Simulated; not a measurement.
# O4SnAu2, r2SCAN: a self-consistent calculation at fixed positions

Program: an electronic-structure code (development build), plane waves with its own PAW datasets. The cell is a known structure type with other elements put in, at an estimated volume. It was generated, and needn't be a real material.

## Input

Lengths are in Å, energies in eV and positions fractional. Keys for the starting density, mixing and convergence are left out.

```yaml
crystal:
  lattice:
    - [0.0, 3.7612, 0.0]
    - [3.7612, 0.0, 0.0]
    - [1.8806, 1.8806, -5.790182]
  atoms:
    - { symbol: O, position: [0.5, 0.0, 0.0] }
    - { symbol: O, position: [0.0, 0.5, 0.0] }
    - { symbol: Sn, position: [0.0, 0.0, 0.0] }
    - { symbol: Au, position: [0.3554, 0.3554, 0.2892] }
    - { symbol: Au, position: [0.6446, 0.6446, 0.7108] }
    - { symbol: O, position: [0.1619, 0.1619, 0.6762] }
    - { symbol: O, position: [0.8381, 0.8381, 0.3238] }
kpoints:
  mp_grid: { grid: [5, 5, 3], shift: [0.0, 0.0, 0.5] }
magnetization:
  spin_polarized: false
scf:
  occupations: { method: gaussian, width: 0.075 }
  lower_state_search: "off"
hamiltonian:
  pseudopotentials: { kind: paw }
  xc: r2scan
basis:
  ecutwfc: 500
```

## Result

- Free energy: -34628.2368 eV per cell, -4946.8910 eV per atom (its zero depends on the PAW datasets)
- Energy extrapolated to zero smearing: -34628.2208 eV per cell
- Valence electrons: 76
- k-points at the start of the run: 24
- Spin: not polarised

Electrons near each atom are the smooth valence density's integral over a sphere (radii in Å: O 0.95, Sn 1.40, Au 1.40). The spheres may overlap, only waves up to 11 Å⁻¹ are summed, and the values aren't ionic charges.

| Atom | Electrons |
|---|---|
| O 1 | 5.92 |
| O 2 | 5.92 |
| Sn 3 | 14.24 |
| Au 4 | 17.58 |
| Au 5 | 17.58 |
| O 6 | 5.66 |
| O 7 | 5.66 |

Long-wave Fourier components of the smooth valence density, as its integral over the cell times exp(-iG·r), in electrons:

| h k l | d, Å | Re | Im |
|---|---|---|---|
| 0 0 1 | 5.790 | 9.77 | 0.00 |
| 0 1 0 | 3.577 | -2.05 | 0.00 |
| 0 1 1 | 3.577 | -2.05 | 0.00 |
| 1 0 0 | 3.577 | -2.05 | 0.00 |
| 1 0 1 | 3.577 | -2.05 | 0.00 |
| 0 0 2 | 2.895 | -8.68 | 0.00 |
| 0 1 2 | 2.694 | 18.6 | 0.00 |
| 0 1 -1 | 2.694 | 18.5 | 0.00 |
| 1 0 2 | 2.694 | 18.6 | 0.00 |
| 1 0 -1 | 2.694 | 18.5 | 0.00 |
| 1 1 1 | 2.660 | 28.0 | 0.00 |
| 1 -1 0 | 2.660 | 28.0 | 0.00 |
| 1 1 0 | 2.417 | -8.90 | 0.00 |
| 1 1 2 | 2.417 | -8.90 | 0.00 |

This state isn't known to be the ground state.
